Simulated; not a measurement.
# O6B2Tl5, PBE: a self-consistent calculation at fixed positions

Program: an electronic-structure code (development build), plane waves with its own PAW datasets. The cell is a crystal's, with a point defect. It was generated, and needn't be a real material.

## Input

Lengths are in Å, energies in eV and positions fractional. Keys for the starting density, mixing and convergence are left out.

```yaml
crystal:
  lattice:
    - [9.114937, -0.016753, -0.009622]
    - [-4.571977, 7.910235, 0.013253]
    - [-0.003916, 0.003967, 3.722811]
  atoms:
    - { symbol: O, position: [0.576419, 0.153154, 0.241705] }
    - { symbol: O, position: [0.406546, 0.571525, 0.7576] }
    - { symbol: O, position: [0.849721, 0.412976, 0.264785] }
    - { symbol: O, position: [0.419934, 0.840536, 0.768684] }
    - { symbol: O, position: [0.60074, 0.437566, 0.257355] }
    - { symbol: O, position: [0.15144, 0.560541, 0.744474] }
    - { symbol: B, position: [0.656697, 0.335005, 0.238642] }
    - { symbol: B, position: [0.339594, 0.680559, 0.792052] }
    - { symbol: Tl, position: [0.948748, 0.308218, 0.751453] }
    - { symbol: Tl, position: [0.639335, 0.950146, 0.241939] }
    - { symbol: Tl, position: [0.711533, 0.649239, 0.787618] }
    - { symbol: Tl, position: [0.060179, 0.698284, 0.247574] }
    - { symbol: Tl, position: [0.354286, 0.065023, 0.769547] }
kpoints:
  mp_grid: { grid: [3, 3, 5], shift: [0.0, 0.0, 0.5] }
magnetization:
  spin_polarized: false
scf:
  occupations: { method: fermi_dirac }
  lower_state_search: "off"
hamiltonian:
  pseudopotentials: { kind: paw }
  xc: pbe
basis:
  ecutwfc: 420
```

## Result

- Free energy: -60937.1514 eV per cell, -4687.4732 eV per atom (its zero depends on the PAW datasets)
- Energy extrapolated to zero smearing: -60937.0721 eV per cell
- Valence electrons: 107
- k-points at the start of the run: 23
- Spin: not polarised

Electrons near each atom are the smooth valence density's integral over a sphere (radii in Å: O 0.95, B 1.15, Tl 1.40). The spheres may overlap, only waves up to 11 Å⁻¹ are summed, and the values aren't ionic charges.

| Atom | Electrons |
|---|---|
| O 1 | 5.78 |
| O 2 | 5.67 |
| O 3 | 5.70 |
| O 4 | 5.93 |
| O 5 | 5.88 |
| O 6 | 5.71 |
| B 7 | 5.05 |
| B 8 | 5.25 |
| Tl 9 | 11.29 |
| Tl 10 | 11.25 |
| Tl 11 | 11.16 |
| Tl 12 | 11.20 |
| Tl 13 | 11.19 |

Long-wave Fourier components of the smooth valence density, as its integral over the cell times exp(-iG·r), in electrons:

| h k l | d, Å | Re | Im |
|---|---|---|---|
| 1 -1 0 | 7.908 | -28.2 | -3.85 |
| 0 1 0 | 7.902 | -9.98 | 8.15 |
| 1 0 0 | 7.883 | -11.3 | 10.4 |
| 1 -2 0 | 4.568 | -5.09 | -6.46 |
| 2 -1 0 | 4.557 | -12.0 | 9.37 |
| 1 1 0 | 4.554 | -10.7 | -7.59 |
| 2 -2 0 | 3.954 | -6.34 | -9.31 |
| 0 2 0 | 3.951 | 4.00 | -8.31 |
| 2 0 0 | 3.942 | 6.21 | -4.68 |
| 0 0 1 | 3.723 | 4.33 | 7.98 |
| 1 -1 -1 | 3.372 | 14.8 | -8.70 |
| 0 1 1 | 3.370 | -3.82 | -3.05 |
| 1 0 -1 | 3.367 | -22.0 | 1.69 |
| 1 0 1 | 3.365 | 17.2 | -0.86 |

This state isn't known to be the ground state.
